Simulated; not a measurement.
# Sb2F6, r2SCAN: a self-consistent calculation at fixed positions

Program: an electronic-structure code (development build), plane waves with its own PAW datasets. The cell is a known structure type with other elements put in, at an estimated volume, with no exact symmetry. It was generated, and needn't be a real material.

## Input

Lengths are in Å, energies in eV and positions fractional. Keys for the starting density, mixing and convergence are left out.

```yaml
crystal:
  lattice:
    - [2.41879192, 3.70306119, -0.06823537]
    - [2.47250067, -3.73869892, 0.05279188]
    - [0.02265031, 0.11778342, -7.19723441]
  atoms:
    - { symbol: Sb, position: [0.207389, 0.77979, 0.74818] }
    - { symbol: Sb, position: [0.8016, 0.211933, 0.25267] }
    - { symbol: F, position: [0.612544, 0.70069, 0.753442] }
    - { symbol: F, position: [0.711423, 0.60777, 0.248391] }
    - { symbol: F, position: [0.031916, 0.444801, 0.93318] }
    - { symbol: F, position: [0.039058, 0.438665, 0.563747] }
    - { symbol: F, position: [0.448976, 0.047556, 0.073846] }
    - { symbol: F, position: [0.445873, 0.035524, 0.424547] }
kpoints:
  mp_grid: { grid: [5, 5, 3], shift: [0.0, 0.5, 0.0] }
magnetization:
  spin_polarized: false
scf:
  occupations: { method: gaussian, width: 0.1836 }
  lower_state_search: "off"
hamiltonian:
  pseudopotentials: { kind: paw }
  xc: r2scan
basis:
  ecutwfc: 500
```

## Result

- Free energy: -17859.1176 eV per cell, -2232.3897 eV per atom (its zero depends on the PAW datasets)
- Energy extrapolated to zero smearing: -17859.1176 eV per cell
- Valence electrons: 72
- k-points at the start of the run: 38
- Spin: not polarised

Electrons near each atom are the smooth valence density's integral over a sphere (radii in Å: Sb 1.40, F 0.96). The spheres may overlap, only waves up to 11 Å⁻¹ are summed, and the values aren't ionic charges.

| Atom | Electrons |
|---|---|
| Sb 1 | 13.28 |
| Sb 2 | 13.32 |
| F 3 | 6.76 |
| F 4 | 6.75 |
| F 5 | 6.77 |
| F 6 | 6.77 |
| F 7 | 6.76 |
| F 8 | 6.79 |

Long-wave Fourier components of the smooth valence density, as the integral over the cell of the density times exp(-iG·r), in electrons:

| h k l | d, Å | Re | Im |
|---|---|---|---|
| 0 0 1 | 7.194 | -0.14 | -0.76 |
| 0 1 0 | 4.114 | -1.73 | 2.15 |
| 1 0 0 | 4.059 | 0.39 | 2.97 |
| 1 -1 0 | 3.719 | -27.4 | 0.41 |
| 0 0 2 | 3.597 | -16.6 | 0.46 |
| 0 1 -1 | 3.591 | 20.6 | 7.18 |
| 1 0 1 | 3.571 | 19.7 | 6.37 |
| 0 1 1 | 3.553 | -21.0 | -7.10 |
| 1 0 -1 | 3.501 | -19.9 | -5.47 |
| 1 -1 1 | 3.349 | -2.34 | -0.35 |
| 1 -1 -1 | 3.261 | 2.96 | -0.95 |
| 0 1 -2 | 2.725 | 1.37 | -12.3 |
| 1 0 2 | 2.724 | 0.80 | -11.7 |
| 0 1 2 | 2.692 | 1.21 | -12.2 |

This state isn't known to be the ground state.
